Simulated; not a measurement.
# SmGe6Cr6, PBEsol: a self-consistent calculation at fixed positions

Program: an electronic-structure code (development build), plane waves with its own PAW datasets. The cell is a known structure type with other elements put in, at an estimated volume. It was generated, and needn't be a real material.

## Input

Lengths are in Å, energies in eV and positions fractional. Keys for the starting density, mixing and convergence are left out.

```yaml
crystal:
  lattice:
    - [2.59032406, 4.48656916, 0.0]
    - [-2.59032406, 4.48656916, 0.0]
    - [0.0, 0.0, 8.31278294]
  atoms:
    - { symbol: Sm, position: [0.0, 0.0, 0.0] }
    - { symbol: Ge, position: [0.3333, 0.3334, 0.5] }
    - { symbol: Ge, position: [0.6666, 0.6667, 0.5] }
    - { symbol: Ge, position: [0.3333, 0.3334, 0.0] }
    - { symbol: Ge, position: [0.6666, 0.6667, 0.0] }
    - { symbol: Ge, position: [0.0, 0.0, 0.346] }
    - { symbol: Ge, position: [0.0, 0.0, 0.654] }
    - { symbol: Cr, position: [0.5, 0.5, 0.259] }
    - { symbol: Cr, position: [0.5, 0.0, 0.259] }
    - { symbol: Cr, position: [0.0, 0.5, 0.259] }
    - { symbol: Cr, position: [0.0, 0.5, 0.741] }
    - { symbol: Cr, position: [0.5, 0.0, 0.741] }
    - { symbol: Cr, position: [0.5, 0.5, 0.741] }
kpoints:
  mp_grid: { grid: [4, 4, 2], shift: [0.0, 0.0, 0.0] }
magnetization:
  spin_polarized: false
scf:
  occupations: { method: fermi_dirac }
  lower_state_search: "off"
hamiltonian:
  pseudopotentials: { kind: paw }
  xc: pbesol
basis:
  ecutwfc: 420
```

## Result

- Free energy: -53759.4639 eV per cell, -4135.3434 eV per atom (its zero depends on the PAW datasets)
- Energy extrapolated to zero smearing: -53758.9377 eV per cell
- Valence electrons: 184
- k-points at the start of the run: 14
- Spin: not polarised

Electrons near each atom are the smooth valence density's integral over a sphere (radii in Å: Sm 1.40, Ge 1.40, Cr 1.40). The spheres may overlap, only waves up to 11 Å⁻¹ are summed, and the values aren't ionic charges.

| Atom | Electrons |
|---|---|
| Sm 1 | 13.84 |
| Ge 2 | 13.30 |
| Ge 3 | 13.30 |
| Ge 4 | 13.19 |
| Ge 5 | 13.19 |
| Ge 6 | 13.10 |
| Ge 7 | 13.10 |
| Cr 8 | 13.70 |
| Cr 9 | 13.70 |
| Cr 10 | 13.70 |
| Cr 11 | 13.70 |
| Cr 12 | 13.70 |
| Cr 13 | 13.70 |

Long-wave Fourier components of the smooth valence density, as its integral over the cell times exp(-iG·r), in electrons:

| h k l | d, Å | Re | Im |
|---|---|---|---|
| 0 0 1 | 8.313 | -4.89 | 0.00 |
| 0 1 0 | 4.487 | -11.2 | 0.01 |
| 1 0 0 | 4.487 | -11.2 | -0.01 |
| 1 1 0 | 4.487 | -11.2 | 0.00 |
| 0 0 2 | 4.156 | -18.5 | 0.00 |
| 0 1 1 | 3.948 | -0.44 | 0.00 |
| 0 1 -1 | 3.948 | -0.44 | 0.00 |
| 1 0 1 | 3.948 | -0.44 | 0.00 |
| 1 0 -1 | 3.948 | -0.44 | 0.00 |
| 1 1 1 | 3.948 | -0.44 | 0.00 |
| 1 1 -1 | 3.948 | -0.44 | 0.00 |
| 0 1 2 | 3.049 | 1.20 | 0.01 |
| 0 1 -2 | 3.049 | 1.20 | 0.01 |
| 1 0 2 | 3.049 | 1.20 | -0.01 |

This state isn't known to be the ground state.
